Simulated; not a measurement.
# P4In4, PBE with spin-orbit coupling: a self-consistent calculation at fixed positions

Program: an electronic-structure code (development build), plane waves with its own PAW datasets. The cell is strained, with displaced atoms. It was generated, and needn't be a real material.

## Input

Lengths are in Å, energies in eV and positions fractional. Keys for the starting density, mixing and convergence are left out.

```yaml
crystal:
  lattice:
    - [-5.500155, 0.032006, 0.050848]
    - [-0.050848, 0.01491, 5.85654]
    - [2.743495, 5.729842, -2.938784]
  atoms:
    - { symbol: P, position: [0.740369, 0.783004, 0.481382] }
    - { symbol: P, position: [0.290507, 0.233006, 0.511018] }
    - { symbol: P, position: [0.030737, 0.593344, 0.059509] }
    - { symbol: P, position: [0.538934, 0.982473, 0.000437] }
    - { symbol: In, position: [0.967538, 0.024263, 0.014523] }
    - { symbol: In, position: [0.612481, 0.53466, 0.015946] }
    - { symbol: In, position: [0.753516, 0.187623, 0.464892] }
    - { symbol: In, position: [0.199951, 0.662989, 0.439438] }
kpoints:
  mp_grid: { grid: [4, 4, 3], shift: [0.0, 0.5, 0.5] }
magnetization:
  noncollinear: true
  spin_orbit: true
scf:
  occupations: { method: fermi_dirac }
hamiltonian:
  pseudopotentials: { kind: paw_fr }
  xc: pbe
basis:
  ecutwfc: 420
```

## Result

- Free energy: -25418.7227 eV per cell, -3177.3403 eV per atom (its zero depends on the PAW datasets)
- Energy extrapolated to zero smearing: -25418.6645 eV per cell
- Valence electrons: 72
- k-points at the start of the run: 24
- Spin: spinor wavefunctions, with every site's spin moment under 0.01 μB

Electrons near each atom are the smooth valence density's integral over a sphere (radii in Å: P 1.39, In 1.40). The spheres may overlap, only waves up to 11 Å⁻¹ are summed, and the values aren't ionic charges.

| Atom | Electrons |
|---|---|
| P 1 | 4.42 |
| P 2 | 4.28 |
| P 3 | 4.79 |
| P 4 | 4.47 |
| In 5 | 11.47 |
| In 6 | 11.61 |
| In 7 | 11.46 |
| In 8 | 11.52 |

Long-wave Fourier components of the smooth valence density, as its integral over the cell times exp(-iG·r), in electrons:

| h k l | d, Å | Re | Im |
|---|---|---|---|
| 0 0 1 | 5.753 | 0.72 | -10.1 |
| 0 1 0 | 5.229 | 0.39 | 2.31 |
| 0 1 -1 | 5.208 | -1.74 | 1.87 |
| 1 0 0 | 4.984 | 4.61 | 9.56 |
| 1 0 -1 | 4.940 | 0.06 | 10.5 |
| 1 1 -1 | 4.045 | -1.86 | -10.7 |
| 1 -1 0 | 3.973 | -0.51 | 4.38 |
| 1 1 0 | 3.327 | 17.9 | 5.67 |
| 1 1 -2 | 3.291 | 21.6 | -2.10 |
| 1 -1 1 | 3.277 | 22.3 | -1.94 |
| 1 -1 -1 | 3.262 | 20.1 | -9.47 |
| 0 1 1 | 3.216 | 2.57 | 4.20 |
| 0 1 -2 | 3.201 | 2.59 | -0.04 |
| 1 0 1 | 3.163 | -0.31 | 4.25 |

This state isn't known to be the ground state.
